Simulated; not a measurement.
# P8Na8, PBE: a self-consistent calculation at fixed positions

Program: an electronic-structure code (development build), plane waves with its own PAW datasets. The cell is strained, with displaced atoms. It was generated, and needn't be a real material.

## Input

Lengths are in Å, energies in eV and positions fractional. Keys for the starting density, mixing and convergence are left out.

```yaml
crystal:
  lattice:
    - [6.087909, 0.011263, -0.005034]
    - [0.010526, 5.720795, 0.007923]
    - [-0.008456, 0.014239, 10.244098]
  atoms:
    - { symbol: P, position: [0.450068, 0.405015, 0.135156] }
    - { symbol: P, position: [0.046646, 0.596017, 0.616494] }
    - { symbol: P, position: [0.923957, 0.111353, 0.849808] }
    - { symbol: P, position: [0.582216, 0.886554, 0.363341] }
    - { symbol: P, position: [0.273801, 0.146418, 0.291057] }
    - { symbol: P, position: [0.159396, 0.848665, 0.769603] }
    - { symbol: P, position: [0.808432, 0.343206, 0.705203] }
    - { symbol: P, position: [0.687234, 0.609301, 0.223676] }
    - { symbol: Na, position: [0.418256, 0.889905, 0.00738] }
    - { symbol: Na, position: [0.08257, 0.081706, 0.544433] }
    - { symbol: Na, position: [0.916452, 0.59394, 0.970457] }
    - { symbol: Na, position: [0.568953, 0.401802, 0.462969] }
    - { symbol: Na, position: [0.100179, 0.642509, 0.332487] }
    - { symbol: Na, position: [0.343815, 0.336673, 0.82613] }
    - { symbol: Na, position: [0.663585, 0.861141, 0.665711] }
    - { symbol: Na, position: [0.866847, 0.161106, 0.163848] }
kpoints:
  mp_grid: { grid: [3, 3, 2], shift: [0.5, 0.5, 0.5] }
magnetization:
  spin_polarized: false
scf:
  occupations: { method: fermi_dirac }
  lower_state_search: "off"
hamiltonian:
  pseudopotentials: { kind: paw }
  xc: pbe
basis:
  ecutwfc: 420
```

## Result

- Free energy: -17942.1416 eV per cell, -1121.3839 eV per atom (its zero depends on the PAW datasets)
- Energy extrapolated to zero smearing: -17942.1405 eV per cell
- Valence electrons: 112
- k-points at the start of the run: 9
- Spin: not polarised

Electrons near each atom are the smooth valence density's integral over a sphere (radii in Å: P 1.39, Na 1.40). The spheres may overlap, only waves up to 11 Å⁻¹ are summed, and the values aren't ionic charges.

| Atom | Electrons |
|---|---|
| P 1 | 4.64 |
| P 2 | 4.63 |
| P 3 | 4.77 |
| P 4 | 4.43 |
| P 5 | 4.37 |
| P 6 | 4.68 |
| P 7 | 4.80 |
| P 8 | 4.84 |
| Na 9 | 8.21 |
| Na 10 | 8.35 |
| Na 11 | 8.25 |
| Na 12 | 8.29 |
| Na 13 | 8.28 |
| Na 14 | 8.24 |
| Na 15 | 8.30 |
| Na 16 | 8.29 |

Long-wave Fourier components of the smooth valence density, as its integral over the cell times exp(-iG·r), in electrons:

| h k l | d, Å | Re | Im |
|---|---|---|---|
| 0 0 1 | 10.244 | -1.69 | 1.63 |
| 1 0 0 | 6.088 | 4.47 | 2.42 |
| 0 1 0 | 5.721 | -0.83 | -0.92 |
| 1 0 -1 | 5.237 | -2.67 | -3.26 |
| 1 0 1 | 5.230 | 0.11 | 2.09 |
| 0 0 2 | 5.122 | -2.02 | 0.28 |
| 0 1 1 | 5.001 | -0.67 | 5.86 |
| 0 1 -1 | 4.989 | -0.74 | -3.13 |
| 1 1 0 | 4.177 | -1.14 | -0.84 |
| 1 -1 0 | 4.161 | 1.98 | -3.04 |
| 1 0 -2 | 3.923 | -16.8 | 1.79 |
| 1 0 2 | 3.916 | 11.0 | -3.70 |
| 1 1 1 | 3.869 | -9.30 | -10.5 |
| 1 1 -1 | 3.866 | -6.76 | 4.38 |

This state isn't known to be the ground state.
